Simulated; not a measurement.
# O4Re2Sr2, CAM-B3LYP: a self-consistent calculation at fixed positions

Program: an electronic-structure code (development build), plane waves with its own PAW datasets. The cell is a known structure type with other elements put in, at an estimated volume. It was generated, and needn't be a real material.

## Input

Lengths are in Å, energies in eV and positions fractional. Keys for the starting density, mixing and convergence are left out.

```yaml
crystal:
  lattice:
    - [3.578524, 0.0, 0.0]
    - [1.789262, -8.174402, 0.0]
    - [0.0, 0.0, -3.891094]
  atoms:
    - { symbol: O, position: [0.942, 0.116, 0.75] }
    - { symbol: O, position: [0.058, 0.884, 0.25] }
    - { symbol: O, position: [0.181, 0.638, 0.75] }
    - { symbol: O, position: [0.819, 0.362, 0.25] }
    - { symbol: Re, position: [0.062, 0.876, 0.75] }
    - { symbol: Re, position: [0.938, 0.124, 0.25] }
    - { symbol: Sr, position: [0.32, 0.36, 0.75] }
    - { symbol: Sr, position: [0.68, 0.64, 0.25] }
kpoints:
  mp_grid: { grid: [3, 1, 3], shift: [0, 0, 0] }
magnetization:
  spin_polarized: false
scf:
  occupations: { method: fermi_dirac, width: 0.0333 }
hamiltonian:
  pseudopotentials: { kind: paw }
  xc: cam_b3lyp
basis:
  ecutwfc: 420
```

## Result

The hybrid ran on the mesh above. Its free energy and density were then corrected to a 5×3×5 mesh, by adding the change that a BLYP run showed between the two meshes.

- Free energy: -31187.1040 eV per cell, -3898.3880 eV per atom (its zero depends on the PAW datasets)
- Valence electrons: 74
- k-points at the start of the run: 4
- Spin: not polarised

Electrons near each atom are the smooth valence density's integral over a sphere (radii in Å: O 0.95, Re 1.40, Sr 1.40). The spheres may overlap, only waves up to 11 Å⁻¹ are summed, and the values aren't ionic charges.

| Atom | Electrons |
|---|---|
| O 1 | 5.94 |
| O 2 | 5.94 |
| O 3 | 5.81 |
| O 4 | 5.81 |
| Re 5 | 14.29 |
| Re 6 | 14.29 |
| Sr 7 | 8.20 |
| Sr 8 | 8.20 |

Long-wave Fourier components of the smooth valence density, as its integral over the cell times exp(-iG·r), in electrons:

| h k l | d, Å | Re | Im |
|---|---|---|---|
| 0 1 0 | 8.174 | 9.45 | 0.00 |
| 0 2 0 | 4.087 | -2.68 | 0.00 |
| 0 1 1 | 3.513 | -6.14 | 0.00 |
| 0 1 -1 | 3.513 | 6.14 | 0.00 |
| 1 0 0 | 3.496 | 25.4 | 0.00 |
| 1 1 0 | 3.496 | 25.4 | 0.00 |
| 1 2 0 | 2.991 | 10.6 | 0.00 |
| 1 -1 0 | 2.991 | 10.6 | 0.00 |
| 0 2 1 | 2.818 | -6.84 | 0.00 |
| 0 2 -1 | 2.818 | 6.84 | 0.00 |
| 0 3 0 | 2.725 | -0.76 | 0.00 |
| 1 0 1 | 2.600 | 16.8 | 0.00 |
| 1 0 -1 | 2.600 | -16.8 | 0.00 |
| 1 1 1 | 2.600 | -16.8 | 0.00 |

This state isn't known to be the ground state.
